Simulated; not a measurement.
# Li2Yb2F7, r2SCAN: a self-consistent calculation at fixed positions

Program: an electronic-structure code (development build), plane waves with its own PAW datasets. The cell is a crystal's, with a point defect. It was generated, and needn't be a real material.

## Input

Lengths are in Å, energies in eV and positions fractional. Keys for the starting density, mixing and convergence are left out.

```yaml
crystal:
  lattice:
    - [-0.049367, 5.200084, -0.044361]
    - [5.250679, -0.049367, 0.032786]
    - [2.566844, 2.621107, -5.445022]
  atoms:
    - { symbol: Li, position: [0.368309, 0.111595, 0.75229] }
    - { symbol: Li, position: [0.630762, 0.887011, 0.242245] }
    - { symbol: Yb, position: [0.901302, 0.625142, 0.743287] }
    - { symbol: Yb, position: [0.11244, 0.375345, 0.244426] }
    - { symbol: F, position: [0.882174, 0.661202, 0.067643] }
    - { symbol: F, position: [0.177398, 0.035565, 0.593767] }
    - { symbol: F, position: [0.535516, 0.241128, 0.081894] }
    - { symbol: F, position: [0.729774, 0.374363, 0.584552] }
    - { symbol: F, position: [0.115968, 0.348773, 0.917846] }
    - { symbol: F, position: [0.443564, 0.76111, 0.909364] }
    - { symbol: F, position: [0.243556, 0.646988, 0.422933] }
kpoints:
  mp_grid: { grid: [4, 4, 4], shift: [0.0, 0.5, 0.0] }
magnetization:
  spin_polarized: false
scf:
  occupations: { method: fermi_dirac, width: 0.1129 }
  lower_state_search: standard
hamiltonian:
  pseudopotentials: { kind: paw }
  xc: r2scan
basis:
  ecutwfc: 500
```

## Result

- Free energy: -33710.0662 eV per cell, -3064.5515 eV per atom (its zero depends on the PAW datasets)
- Energy extrapolated to zero smearing: -33709.8307 eV per cell
- Valence electrons: 103
- k-points at the start of the run: 32
- Spin: not polarised

Electrons near each atom are the smooth valence density's integral over a sphere (radii in Å: Li 1.40, Yb 1.40, F 0.96). The spheres may overlap, only waves up to 11 Å⁻¹ are summed, and the values aren't ionic charges.

| Atom | Electrons |
|---|---|
| Li 1 | 3.65 |
| Li 2 | 2.93 |
| Yb 3 | 22.22 |
| Yb 4 | 22.05 |
| F 5 | 6.80 |
| F 6 | 6.77 |
| F 7 | 6.76 |
| F 8 | 6.75 |
| F 9 | 6.80 |
| F 10 | 6.75 |
| F 11 | 6.78 |

Long-wave Fourier components of the smooth valence density, as its integral over the cell times exp(-iG·r), in electrons:

| h k l | d, Å | Re | Im |
|---|---|---|---|
| 0 0 1 | 5.438 | 6.21 | 4.95 |
| 0 1 0 | 4.751 | -33.5 | -0.65 |
| 1 0 1 | 4.721 | -22.7 | 6.23 |
| 0 1 1 | 4.705 | -24.7 | 2.66 |
| 1 0 0 | 4.660 | 27.6 | -8.11 |
| 1 -1 0 | 3.729 | -12.1 | -6.30 |
| 1 1 1 | 3.660 | -7.27 | 6.44 |
| 1 -1 1 | 3.106 | 35.0 | 5.95 |
| 1 -1 -1 | 3.046 | -29.8 | 5.01 |
| 1 1 2 | 3.041 | 37.5 | -1.03 |
| 1 1 0 | 3.032 | -34.8 | -3.60 |
| 0 1 -1 | 3.000 | 14.9 | -2.54 |
| 1 0 2 | 2.998 | -8.76 | -3.87 |
| 0 1 2 | 2.966 | 5.03 | -2.82 |

This state isn't known to be the ground state.
